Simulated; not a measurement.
# Se2O6Pb2, PBE: a self-consistent calculation at fixed positions

Program: an electronic-structure code (development build), plane waves with its own PAW datasets. The cell is a slab in vacuum. It was generated, and needn't be a real material.

## Input

Lengths are in Å, energies in eV and positions fractional. Keys for the starting density, mixing and convergence are left out.

```yaml
crystal:
  lattice:
    - [6.757818, 0.0, 0.0]
    - [0.250997, -5.539334, 0.0]
    - [0.0, 0.0, 14.428834]
  atoms:
    - { symbol: Se, position: [0.059805, 0.771165, 0.172986] }
    - { symbol: Se, position: [0.761219, 0.239267, 0.124077] }
    - { symbol: O, position: [0.098065, 0.749782, 0.065907] }
    - { symbol: O, position: [0.737993, 0.26705, 0.241863] }
    - { symbol: Pb, position: [0.261594, 0.245676, 0.044188] }
    - { symbol: Pb, position: [0.536508, 0.799816, 0.261192] }
    - { symbol: O, position: [0.214983, 0.553059, 0.218519] }
    - { symbol: O, position: [0.603753, 0.042352, 0.093811] }
    - { symbol: O, position: [0.605495, 0.513138, 0.092901] }
    - { symbol: O, position: [0.208302, 0.008155, 0.218291] }
kpoints:
  mp_grid: { grid: [3, 3, 1], shift: [0.5, 0.0, 0.0] }
magnetization:
  spin_polarized: false
scf:
  occupations: { method: gaussian, width: 0.0106 }
  lower_state_search: "off"
hamiltonian:
  pseudopotentials: { kind: paw }
  xc: pbe
basis:
  ecutwfc: 420
```

## Result

- Free energy: -38147.3606 eV per cell, -3814.7361 eV per atom (its zero depends on the PAW datasets)
- Energy extrapolated to zero smearing: -38147.3606 eV per cell
- Valence electrons: 96
- k-points at the start of the run: 5
- Spin: not polarised

Electrons near each atom are the smooth valence density's integral over a sphere (radii in Å: Se 1.40, O 0.95, Pb 1.40). The spheres may overlap, only waves up to 11 Å⁻¹ are summed, and the values aren't ionic charges.

| Atom | Electrons |
|---|---|
| Se 1 | 17.09 |
| Se 2 | 16.70 |
| O 3 | 5.86 |
| O 4 | 5.65 |
| Pb 5 | 11.64 |
| Pb 6 | 11.66 |
| O 7 | 5.69 |
| O 8 | 5.79 |
| O 9 | 5.52 |
| O 10 | 5.59 |

Long-wave Fourier components of the smooth valence density, as its integral over the cell times exp(-iG·r), in electrons:

| h k l | d, Å | Re | Im |
|---|---|---|---|
| 0 0 1 | 14.429 | 48.4 | -68.7 |
| 0 0 2 | 7.214 | -17.9 | -51.4 |
| 1 0 0 | 6.751 | 0.02 | -1.64 |
| 1 0 1 | 6.115 | 6.01 | -2.68 |
| 1 0 -1 | 6.115 | 1.85 | -2.41 |
| 0 1 0 | 5.539 | 5.84 | -0.04 |
| 0 1 1 | 5.171 | 8.46 | -15.0 |
| 0 1 -1 | 5.171 | -5.77 | -4.71 |
| 1 0 2 | 4.929 | 3.74 | -11.7 |
| 1 0 -2 | 4.929 | -3.56 | 4.87 |
| 0 0 3 | 4.810 | -20.1 | -6.79 |
| 0 1 2 | 4.394 | -9.29 | -19.6 |
| 0 1 -2 | 4.394 | 2.16 | -15.8 |
| 1 1 0 | 4.381 | 14.8 | 7.92 |

This state isn't known to be the ground state.
